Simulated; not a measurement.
# Zn3Au4, a composed functional: a self-consistent calculation at fixed positions

Program: an electronic-structure code (development build), plane waves with its own PAW datasets. The cell is a crystal's, with a point defect. It was generated, and needn't be a real material.

## Input

Lengths are in Å, energies in eV and positions fractional. Keys for the starting density, mixing and convergence are left out.

```yaml
crystal:
  lattice:
    - [3.035817, -0.039128, -3.152411]
    - [0.065956, 6.196405, 0.144212]
    - [3.173141, 0.105084, 3.289734]
  atoms:
    - { symbol: Zn, position: [0.992204, 0.24731, 0.504004] }
    - { symbol: Zn, position: [0.009677, 0.74278, 0.505959] }
    - { symbol: Zn, position: [0.502429, 0.242515, 0.003273] }
    - { symbol: Au, position: [0.988219, 0.004691, 0.006345] }
    - { symbol: Au, position: [0.02418, 0.481055, 0.990488] }
    - { symbol: Au, position: [0.509333, 0.995969, 0.491237] }
    - { symbol: Au, position: [0.531357, 0.488928, 0.499127] }
kpoints:
  mp_grid: { grid: [4, 3, 4], shift: [0.5, 0.0, 0.5] }
magnetization:
  spin_polarized: false
scf:
  occupations: { method: fermi_dirac, width: 0.0511 }
  lower_state_search: "off"
hamiltonian:
  pseudopotentials: { kind: paw }
  xc: { exchange: r2scan, correlation: pbe }
basis:
  ecutwfc: 500
```

## Result

- Free energy: -62622.9243 eV per cell, -8946.1320 eV per atom (its zero depends on the PAW datasets)
- Energy extrapolated to zero smearing: -62622.9147 eV per cell
- Valence electrons: 112
- k-points at the start of the run: 24
- Spin: not polarised

Electrons near each atom are the smooth valence density's integral over a sphere (radii in Å: Zn 1.40, Au 1.40). The spheres may overlap, only waves up to 11 Å⁻¹ are summed, and the values aren't ionic charges.

| Atom | Electrons |
|---|---|
| Zn 1 | 11.44 |
| Zn 2 | 11.30 |
| Zn 3 | 11.41 |
| Au 4 | 17.86 |
| Au 5 | 17.88 |
| Au 6 | 17.87 |
| Au 7 | 17.88 |

Long-wave Fourier components of the smooth valence density, as its integral over the cell times exp(-iG·r), in electrons:

| h k l | d, Å | Re | Im |
|---|---|---|---|
| 0 1 0 | 6.191 | 0.35 | -14.0 |
| 0 0 1 | 4.564 | -9.99 | -0.19 |
| 1 0 0 | 4.373 | 9.91 | 2.70 |
| 0 1 1 | 3.758 | 0.59 | -12.8 |
| 1 -1 0 | 3.600 | -1.85 | -6.51 |
| 0 1 -1 | 3.595 | 1.00 | -8.50 |
| 1 1 0 | 3.544 | 0.34 | 8.86 |
| 1 0 -1 | 3.216 | 22.8 | -5.64 |
| 1 0 1 | 3.102 | 22.3 | -2.11 |
| 0 2 0 | 3.095 | 22.1 | 2.55 |
| 1 -1 -1 | 2.908 | 1.54 | -1.35 |
| 1 1 -1 | 2.803 | -0.93 | 10.4 |
| 1 1 1 | 2.796 | -0.77 | 9.36 |
| 1 -1 1 | 2.752 | 1.14 | -2.50 |

This state isn't known to be the ground state.
